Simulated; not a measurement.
# VF6Cs2Tl, r2SCAN: a self-consistent calculation at fixed positions

Program: an electronic-structure code (development build), plane waves with its own PAW datasets. The cell is a slab in vacuum. It was generated, and needn't be a real material.

## Input

Lengths are in Å, energies in eV and positions fractional. Keys for the starting density, mixing and convergence are left out.

```yaml
crystal:
  lattice:
    - [6.51007, 0.0, 0.0]
    - [3.125758, -5.799634, 0.0]
    - [0.0, 0.0, 20.83302923]
  atoms:
    - { symbol: V, position: [0.130122, 0.119121, 0.47059089], spin: 2.0 }
    - { symbol: F, position: [0.97165, 0.418016, 0.5259262] }
    - { symbol: F, position: [0.249776, 0.278754, 0.41182871] }
    - { symbol: F, position: [0.238777, 0.889202, 0.41044822] }
    - { symbol: F, position: [0.954205, 0.011981, 0.52853103] }
    - { symbol: F, position: [0.368347, 0.001188, 0.52186372] }
    - { symbol: F, position: [0.842201, 0.26143, 0.40800596] }
    - { symbol: Cs, position: [0.456069, 0.456812, 0.55016329] }
    - { symbol: Cs, position: [0.776897, 0.810384, 0.41238072] }
    - { symbol: Tl, position: [0.756555, 0.80979, 0.59199405] }
kpoints:
  mp_grid: { grid: [3, 3, 1], shift: [0.5, 0.0, 0.0] }
magnetization:
  spin_polarized: true
scf:
  occupations: { method: fermi_dirac }
hamiltonian:
  pseudopotentials: { kind: paw }
  xc: r2scan
efield:
  axis: 3
  dipole_correction: true
basis:
  ecutwfc: 500
```

## Result

- Free energy: -30615.0127 eV per cell, -3061.5013 eV per atom (its zero depends on the PAW datasets)
- Energy extrapolated to zero smearing: -30614.9629 eV per cell
- Valence electrons: 86
- k-points at the start of the run: 5
- Spin: collinear
- Total spin moment of the cell: about 2.0 μB

Electrons near each atom are the smooth valence density's integral over a sphere (radii in Å: V 1.40, F 0.96, Cs 1.40, Tl 1.40). The spheres may overlap, only waves up to 11 Å⁻¹ are summed, and the values aren't ionic charges. The spin moments are the program's own, from other spheres that don't overlap.

| Atom | Electrons | Spin moment, μB |
|---|---|---|
| V 1 | 13.14 | 1.24 |
| F 2 | 6.70 | 0.00 |
| F 3 | 6.69 | 0.02 |
| F 4 | 6.73 | 0.00 |
| F 5 | 6.72 | 0.01 |
| F 6 | 6.81 | 0.01 |
| F 7 | 6.68 | -0.01 |
| Cs 8 | 6.66 | 0.01 |
| Cs 9 | 6.67 | 0.00 |
| Tl 10 | 11.11 | 0.02 |

Long-wave Fourier components of the smooth valence density, as its integral over the cell times exp(-iG·r), in electrons:

| h k l | d, Å | Re | Im |
|---|---|---|---|
| 0 0 1 | 20.833 | -77.4 | -5.33 |
| 0 0 2 | 10.416 | 55.0 | 8.32 |
| 0 0 3 | 6.944 | -27.0 | -7.38 |
| 0 1 0 | 5.800 | 19.1 | -6.51 |
| 1 0 0 | 5.731 | 15.7 | -2.56 |
| 1 1 0 | 5.623 | -9.24 | -15.6 |
| 0 1 1 | 5.587 | -25.0 | 4.27 |
| 0 1 -1 | 5.587 | -10.1 | 10.3 |
| 1 0 1 | 5.526 | -22.1 | -0.23 |
| 1 0 -1 | 5.526 | -7.41 | 8.01 |
| 1 1 1 | 5.428 | 1.07 | 12.3 |
| 1 1 -1 | 5.428 | 14.3 | 18.5 |
| 0 0 4 | 5.208 | 2.34 | 2.42 |
| 0 1 2 | 5.067 | 25.9 | -3.71 |

This state isn't known to be the ground state.
